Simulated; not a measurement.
# Pd3In, r2SCAN: a self-consistent calculation at fixed positions

Program: an electronic-structure code (development build), plane waves with its own PAW datasets. The cell is a known structure type with other elements put in, at an estimated volume. It was generated, and needn't be a real material.

## Input

Lengths are in Å, energies in eV and positions fractional. Keys for the starting density, mixing and convergence are left out.

```yaml
crystal:
  lattice:
    - [3.96627927, 0.0, 0.0]
    - [0.0, 3.96627927, 0.0]
    - [0.0, 0.0, 3.96627927]
  atoms:
    - { symbol: Pd, position: [0.5, 0.5, 0.0] }
    - { symbol: Pd, position: [0.0, 0.5, 0.5] }
    - { symbol: Pd, position: [0.5, 0.0, 0.5] }
    - { symbol: In, position: [0.0, 0.0, 0.0] }
kpoints:
  mp_grid: { grid: [5, 5, 5], shift: [0.0, 0.0, 0.0] }
magnetization:
  spin_polarized: false
scf:
  occupations: { method: gaussian, width: 0.0943 }
  lower_state_search: "off"
hamiltonian:
  pseudopotentials: { kind: paw }
  xc: r2scan
basis:
  ecutwfc: 500
```

## Result

- Free energy: -26570.9580 eV per cell, -6642.7395 eV per atom (its zero depends on the PAW datasets)
- Energy extrapolated to zero smearing: -26570.9532 eV per cell
- Valence electrons: 67
- k-points at the start of the run: 10
- Spin: not polarised

Electrons near each atom are the smooth valence density's integral over a sphere (radii in Å: Pd 1.40, In 1.40). The spheres may overlap, only waves up to 11 Å⁻¹ are summed, and the values aren't ionic charges.

| Atom | Electrons |
|---|---|
| Pd 1 | 17.43 |
| Pd 2 | 17.43 |
| Pd 3 | 17.43 |
| In 4 | 11.63 |

Long-wave Fourier components of the smooth valence density, as the integral over the cell of the density times exp(-iG·r), in electrons:

| h k l | d, Å | Re | Im |
|---|---|---|---|
| 0 0 1 | 3.966 | -4.70 | 0.00 |
| 0 1 0 | 3.966 | -4.70 | 0.00 |
| 1 0 0 | 3.966 | -4.70 | 0.00 |
| 0 1 1 | 2.805 | -3.95 | 0.00 |
| 0 1 -1 | 2.805 | -3.95 | 0.00 |
| 1 0 1 | 2.805 | -3.95 | 0.00 |
| 1 0 -1 | 2.805 | -3.95 | 0.00 |
| 1 1 0 | 2.805 | -3.95 | 0.00 |
| 1 -1 0 | 2.805 | -3.95 | 0.00 |
| 1 1 1 | 2.290 | 32.4 | 0.00 |
| 1 1 -1 | 2.290 | 32.4 | 0.00 |
| 1 -1 1 | 2.290 | 32.4 | 0.00 |
| 1 -1 -1 | 2.290 | 32.4 | 0.00 |
| 0 0 2 | 1.983 | 26.7 | 0.00 |

This state isn't known to be the ground state.
